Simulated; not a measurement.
# Cr5Dy, PBE +U: a self-consistent calculation at fixed positions

Program: an electronic-structure code (development build), plane waves with its own PAW datasets. The cell is a known structure type with other elements put in, at an estimated volume. It was generated, and needn't be a real material.

## Input

Lengths are in Å, energies in eV and positions fractional. Keys for the starting density, mixing and convergence are left out.

```yaml
crystal:
  lattice:
    - [0.0, 3.48230985, 3.48230985]
    - [3.48230985, 0.0, 3.48230985]
    - [3.48230985, 3.48230985, 0.0]
  atoms:
    - { symbol: Cr, position: [0.625, 0.625, 0.625], spin: 3.0 }
    - { symbol: Cr, position: [0.125, 0.625, 0.625], spin: 3.0 }
    - { symbol: Cr, position: [0.625, 0.625, 0.125], spin: 3.0 }
    - { symbol: Cr, position: [0.625, 0.125, 0.625], spin: 3.0 }
    - { symbol: Dy, position: [0.0, 0.0, 0.0], spin: 5.0 }
    - { symbol: Cr, position: [0.25, 0.25, 0.25], spin: 3.0 }
kpoints:
  mp_grid: { grid: [5, 5, 5], shift: [0.0, 0.0, 0.0] }
magnetization:
  spin_polarized: true
scf:
  occupations: { method: methfessel_paxton, width: 0.0184 }
hamiltonian:
  pseudopotentials: { kind: paw }
  xc: pbe
  hubbard:
    projectors: all-electron-ortho-atomic
    sites:
      - { species: Cr, l: d, u_eff: 3.58 }
      - { species: Dy, l: f, u_eff: 3.21 }
basis:
  ecutwfc: 420
```

## Result

- Free energy: -27477.6605 eV per cell, -4579.6101 eV per atom (its zero depends on the PAW datasets)
- Energy extrapolated to zero smearing: -27477.6605 eV per cell
- Valence electrons: 90
- k-points at the start of the run: 63 (the crystal's symmetry wasn't imposed)
- Spin: collinear
- Total spin moment of the cell: about 9.8 μB

Electrons near each atom are the smooth valence density's integral over a sphere (radii in Å: Cr 1.40, Dy 1.40). The spheres may overlap, only waves up to 11 Å⁻¹ are summed, and the values aren't ionic charges. The spin moments are the program's own, from other spheres that don't overlap.

| Atom | Electrons | Spin moment, μB |
|---|---|---|
| Cr 1 | 13.84 | -3.43 |
| Cr 2 | 13.84 | 3.49 |
| Cr 3 | 13.84 | -3.43 |
| Cr 4 | 13.84 | 3.49 |
| Dy 5 | 18.20 | 5.08 |
| Cr 6 | 13.32 | 3.98 |

Long-wave Fourier components of the smooth valence density, as its integral over the cell times exp(-iG·r), in electrons:

| h k l | d, Å | Re | Im |
|---|---|---|---|
| 0 0 1 | 4.021 | -0.60 | 4.59 |
| 0 1 0 | 4.021 | -0.62 | 4.60 |
| 1 0 0 | 4.021 | -0.62 | 4.60 |
| 1 1 1 | 4.021 | -0.60 | -4.59 |
| 0 1 1 | 3.482 | 3.53 | 0.00 |
| 1 0 1 | 3.482 | 3.53 | 0.00 |
| 1 1 0 | 3.482 | 3.56 | 0.01 |
| 0 1 -1 | 2.462 | 18.8 | -0.02 |
| 1 0 -1 | 2.462 | 18.8 | -0.02 |
| 1 1 2 | 2.462 | 18.7 | 0.00 |
| 1 2 1 | 2.462 | 18.8 | -0.02 |
| 1 -1 0 | 2.462 | 18.6 | 0.00 |
| 2 1 1 | 2.462 | 18.8 | -0.02 |
| 0 1 2 | 2.100 | 18.9 | 16.9 |

This state isn't known to be the ground state. An open f shell has many self-consistent states, and a run often ends in a higher one.
